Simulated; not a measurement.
# FeS, a composed functional: a self-consistent calculation at fixed positions

Program: an electronic-structure code (development build), plane waves with its own PAW datasets. The cell is a known structure type with other elements put in, at an estimated volume. It was generated, and needn't be a real material.

## Input

Lengths are in Å, energies in eV and positions fractional. Keys for the starting density, mixing and convergence are left out.

```yaml
crystal:
  lattice:
    - [0.0, 2.557559, 2.557559]
    - [2.557559, 0.0, 2.557559]
    - [2.557559, 2.557559, 0.0]
  atoms:
    - { symbol: Fe, position: [0.0, 0.0, 0.0] }
    - { symbol: S, position: [0.5, 0.5, 0.5] }
kpoints:
  mp_grid: { grid: [6, 6, 6], shift: [0.0, 0.0, 0.0] }
magnetization:
  spin_polarized: false
scf:
  occupations: { method: fermi_dirac, width: 0.0697 }
  lower_state_search: "off"
hamiltonian:
  pseudopotentials: { kind: paw }
  xc: { exchange: r2scan, correlation: pbesol }
basis:
  ecutwfc: 500
```

## Result

- Free energy: -5397.8438 eV per cell, -2698.9219 eV per atom (its zero depends on the PAW datasets)
- Energy extrapolated to zero smearing: -5397.8415 eV per cell
- Valence electrons: 22
- k-points at the start of the run: 16
- Spin: not polarised

Electrons near each atom are the smooth valence density's integral over a sphere (radii in Å: Fe 1.40, S 1.32). The spheres may overlap, only waves up to 11 Å⁻¹ are summed, and the values aren't ionic charges.

| Atom | Electrons |
|---|---|
| Fe 1 | 15.19 |
| S 2 | 5.39 |

Long-wave Fourier components of the smooth valence density, as the integral over the cell of the density times exp(-iG·r), in electrons:

| h k l | d, Å | Re | Im |
|---|---|---|---|
| 0 0 1 | 2.953 | 8.74 | 0.00 |
| 0 1 0 | 2.953 | 8.74 | 0.00 |
| 1 0 0 | 2.953 | 8.74 | 0.00 |
| 1 1 1 | 2.953 | 8.74 | 0.00 |
| 0 1 1 | 2.558 | 12.2 | 0.00 |
| 1 0 1 | 2.558 | 12.2 | 0.00 |
| 1 1 0 | 2.558 | 12.2 | 0.00 |
| 0 1 -1 | 1.808 | 8.08 | 0.00 |
| 1 0 -1 | 1.808 | 8.08 | 0.00 |
| 1 1 2 | 1.808 | 8.08 | 0.00 |
| 1 -1 0 | 1.808 | 8.08 | 0.00 |
| 1 2 1 | 1.808 | 8.08 | 0.00 |
| 2 1 1 | 1.808 | 8.08 | 0.00 |
| 1 1 -1 | 1.542 | 6.26 | 0.00 |

This state isn't known to be the ground state. Spin polarisation was switched off, and a magnetic state may lie much lower.
